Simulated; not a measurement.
# ScKCs2F6, PBE0: a self-consistent calculation at fixed positions

Program: an electronic-structure code (development build), plane waves with its own PAW datasets. The cell is a known structure type with other elements put in, at an estimated volume. It was generated, and needn't be a real material.

## Input

Lengths are in Å, energies in eV and positions fractional. Keys for the starting density, mixing and convergence are left out.

```yaml
crystal:
  lattice:
    - [0.0, 4.521034, 4.521034]
    - [4.521034, 0.0, 4.521034]
    - [4.521034, 4.521034, 0.0]
  atoms:
    - { symbol: Sc, position: [0.0, 0.0, 0.0] }
    - { symbol: K, position: [0.5, 0.5, 0.5] }
    - { symbol: Cs, position: [0.25, 0.25, 0.25] }
    - { symbol: Cs, position: [0.75, 0.75, 0.75] }
    - { symbol: F, position: [0.773, 0.227, 0.227] }
    - { symbol: F, position: [0.227, 0.773, 0.227] }
    - { symbol: F, position: [0.227, 0.773, 0.773] }
    - { symbol: F, position: [0.773, 0.227, 0.773] }
    - { symbol: F, position: [0.227, 0.227, 0.773] }
    - { symbol: F, position: [0.773, 0.773, 0.227] }
kpoints:
  mp_grid: { grid: [2, 2, 2], shift: [0, 0, 0] }
magnetization:
  spin_polarized: false
scf:
  occupations: { method: methfessel_paxton, width: 0.0247 }
hamiltonian:
  pseudopotentials: { kind: paw }
  xc: pbe0
basis:
  ecutwfc: 420
```

## Result

The hybrid ran on the mesh above. Its free energy and density were then corrected to a 4×4×4 mesh, by adding the change that a PBE run showed between the two meshes.

- Free energy: -19891.0841 eV per cell, -1989.1084 eV per atom (its zero depends on the PAW datasets)
- Valence electrons: 80
- k-points at the start of the run: 3
- Spin: not polarised

Electrons near each atom are the smooth valence density's integral over a sphere (radii in Å: Sc 1.40, K 1.40, Cs 1.40, F 0.96). The spheres may overlap, only waves up to 11 Å⁻¹ are summed, and the values aren't ionic charges.

| Atom | Electrons |
|---|---|
| Sc 1 | 9.93 |
| K 2 | 7.95 |
| Cs 3 | 6.70 |
| Cs 4 | 6.70 |
| F 5 | 6.75 |
| F 6 | 6.75 |
| F 7 | 6.75 |
| F 8 | 6.75 |
| F 9 | 6.75 |
| F 10 | 6.75 |

Long-wave Fourier components of the smooth valence density, as its integral over the cell times exp(-iG·r), in electrons:

| h k l | d, Å | Re | Im |
|---|---|---|---|
| 0 0 1 | 5.220 | 7.11 | 0.00 |
| 0 1 0 | 5.220 | 7.11 | 0.00 |
| 1 0 0 | 5.220 | 7.11 | 0.00 |
| 1 1 1 | 5.220 | 7.11 | 0.00 |
| 0 1 1 | 4.521 | 17.5 | 0.00 |
| 1 0 1 | 4.521 | 17.5 | 0.00 |
| 1 1 0 | 4.521 | 17.5 | 0.00 |
| 0 1 -1 | 3.197 | 8.10 | 0.00 |
| 1 0 -1 | 3.197 | 8.10 | 0.00 |
| 1 1 2 | 3.197 | 8.10 | 0.00 |
| 1 -1 0 | 3.197 | 8.10 | 0.00 |
| 1 2 1 | 3.197 | 8.10 | 0.00 |
| 2 1 1 | 3.197 | 8.10 | 0.00 |
| 0 1 2 | 2.726 | -0.32 | 0.00 |

This state isn't known to be the ground state.
